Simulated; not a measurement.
# Ag2F6Rb2, a composed functional: a self-consistent calculation at fixed positions

Program: an electronic-structure code (development build), plane waves with its own PAW datasets. The cell is strained, with displaced atoms. It was generated, and needn't be a real material.

## Input

Lengths are in Å, energies in eV and positions fractional. Keys for the starting density, mixing and convergence are left out.

```yaml
crystal:
  lattice:
    - [-3.122751, 3.191361, 4.119763]
    - [3.105377, -3.250313, 4.150971]
    - [3.10965, 3.237213, -4.164012]
  atoms:
    - { symbol: Ag, position: [0.425094, 0.956456, 0.432877] }
    - { symbol: Ag, position: [0.982064, 0.447146, 0.458338] }
    - { symbol: F, position: [0.749266, 0.192943, 0.467915] }
    - { symbol: F, position: [0.279232, 0.777697, 0.537574] }
    - { symbol: Rb, position: [0.275396, 0.246045, 0.99934] }
    - { symbol: Rb, position: [0.732556, 0.706399, 0.001796] }
    - { symbol: F, position: [0.750616, 0.237504, 0.984145] }
    - { symbol: F, position: [0.206033, 0.249754, 0.462008] }
    - { symbol: F, position: [0.265014, 0.818073, 0.071062] }
    - { symbol: F, position: [0.809894, 0.757156, 0.512556] }
kpoints:
  mp_grid: { grid: [4, 4, 4], shift: [0.0, 0.0, 0.0] }
magnetization:
  spin_polarized: false
scf:
  occupations: { method: gaussian, width: 0.2197 }
  lower_state_search: "off"
hamiltonian:
  pseudopotentials: { kind: paw }
  xc: { exchange: { rpw86: 0.73, slater: 0.27 }, correlation: lda }
basis:
  ecutwfc: 420
```

## Result

- Free energy: -26747.9666 eV per cell, -2674.7967 eV per atom (its zero depends on the PAW datasets)
- Energy extrapolated to zero smearing: -26747.9330 eV per cell
- Valence electrons: 98
- k-points at the start of the run: 36
- Spin: not polarised

Electrons near each atom are the smooth valence density's integral over a sphere (radii in Å: Ag 1.40, F 0.96, Rb 1.40). The spheres may overlap, only waves up to 11 Å⁻¹ are summed, and the values aren't ionic charges.

| Atom | Electrons |
|---|---|
| Ag 1 | 19.17 |
| Ag 2 | 18.26 |
| F 3 | 6.69 |
| F 4 | 6.76 |
| Rb 5 | 7.45 |
| Rb 6 | 7.46 |
| F 7 | 6.68 |
| F 8 | 6.75 |
| F 9 | 6.94 |
| F 10 | 6.65 |

Long-wave Fourier components of the smooth valence density, as the integral over the cell of the density times exp(-iG·r), in electrons:

| h k l | d, Å | Re | Im |
|---|---|---|---|
| 0 1 -1 | 5.110 | -0.63 | 2.84 |
| 1 0 0 | 5.041 | 2.34 | -5.28 |
| 1 0 -1 | 4.979 | -2.59 | 3.93 |
| 0 1 0 | 4.958 | 5.58 | -1.41 |
| 1 -1 0 | 4.478 | -30.6 | -1.39 |
| 0 0 1 | 4.459 | -29.7 | -13.1 |
| 1 1 -1 | 4.135 | 30.1 | 3.26 |
| 1 -1 1 | 3.214 | 22.3 | 4.28 |
| 1 -1 -1 | 3.107 | 22.1 | -13.7 |
| 1 1 -2 | 3.051 | -22.5 | 5.44 |
| 0 2 -1 | 3.048 | -21.4 | -6.35 |
| 2 0 -1 | 3.028 | -22.0 | -9.76 |
| 1 1 0 | 3.013 | -18.4 | -16.4 |
| 1 -2 1 | 2.712 | 3.45 | 6.99 |

This state isn't known to be the ground state.
